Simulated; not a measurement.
# PbAg3, a composed functional: a self-consistent calculation at fixed positions

Program: an electronic-structure code (development build), plane waves with its own PAW datasets. The cell is a known structure type with other elements put in, at an estimated volume. It was generated, and needn't be a real material.

## Input

Lengths are in Å, energies in eV and positions fractional. Keys for the starting density, mixing and convergence are left out.

```yaml
crystal:
  lattice:
    - [4.290392, 0.0, 0.0]
    - [0.0, 4.290392, 0.0]
    - [0.0, 0.0, 4.290392]
  atoms:
    - { symbol: Pb, position: [0.0, 0.0, 0.0] }
    - { symbol: Ag, position: [0.0, 0.5, 0.5] }
    - { symbol: Ag, position: [0.5, 0.0, 0.5] }
    - { symbol: Ag, position: [0.5, 0.5, 0.0] }
kpoints:
  mp_grid: { grid: [4, 4, 4], shift: [0.5, 0.5, 0.5] }
magnetization:
  spin_polarized: false
scf:
  occupations: { method: fermi_dirac }
  lower_state_search: "off"
hamiltonian:
  pseudopotentials: { kind: paw }
  xc: { exchange: { b88: 0.89, pbe: 0.11 }, correlation: vwn5 }
basis:
  ecutwfc: 420
```

## Result

- Free energy: -35024.0383 eV per cell, -8756.0096 eV per atom (its zero depends on the PAW datasets)
- Energy extrapolated to zero smearing: -35023.9975 eV per cell
- Valence electrons: 71
- k-points at the start of the run: 4
- Spin: not polarised

Electrons near each atom are the smooth valence density's integral over a sphere (radii in Å: Pb 1.40, Ag 1.40). The spheres may overlap, only waves up to 11 Å⁻¹ are summed, and the values aren't ionic charges.

| Atom | Electrons |
|---|---|
| Pb 1 | 12.13 |
| Ag 2 | 18.08 |
| Ag 3 | 18.08 |
| Ag 4 | 18.08 |

Long-wave Fourier components of the smooth valence density, as its integral over the cell times exp(-iG·r), in electrons:

| h k l | d, Å | Re | Im |
|---|---|---|---|
| 0 0 1 | 4.290 | -5.40 | 0.00 |
| 0 1 0 | 4.290 | -5.40 | 0.00 |
| 1 0 0 | 4.290 | -5.40 | 0.00 |
| 0 1 1 | 3.034 | -5.16 | 0.00 |
| 0 1 -1 | 3.034 | -5.16 | 0.00 |
| 1 0 1 | 3.034 | -5.16 | 0.00 |
| 1 0 -1 | 3.034 | -5.16 | 0.00 |
| 1 1 0 | 3.034 | -5.16 | 0.00 |
| 1 -1 0 | 3.034 | -5.16 | 0.00 |
| 1 1 1 | 2.477 | 38.2 | 0.00 |
| 1 1 -1 | 2.477 | 38.2 | 0.00 |
| 1 -1 1 | 2.477 | 38.2 | 0.00 |
| 1 -1 -1 | 2.477 | 38.2 | 0.00 |
| 0 0 2 | 2.145 | 32.3 | 0.00 |

This state isn't known to be the ground state.
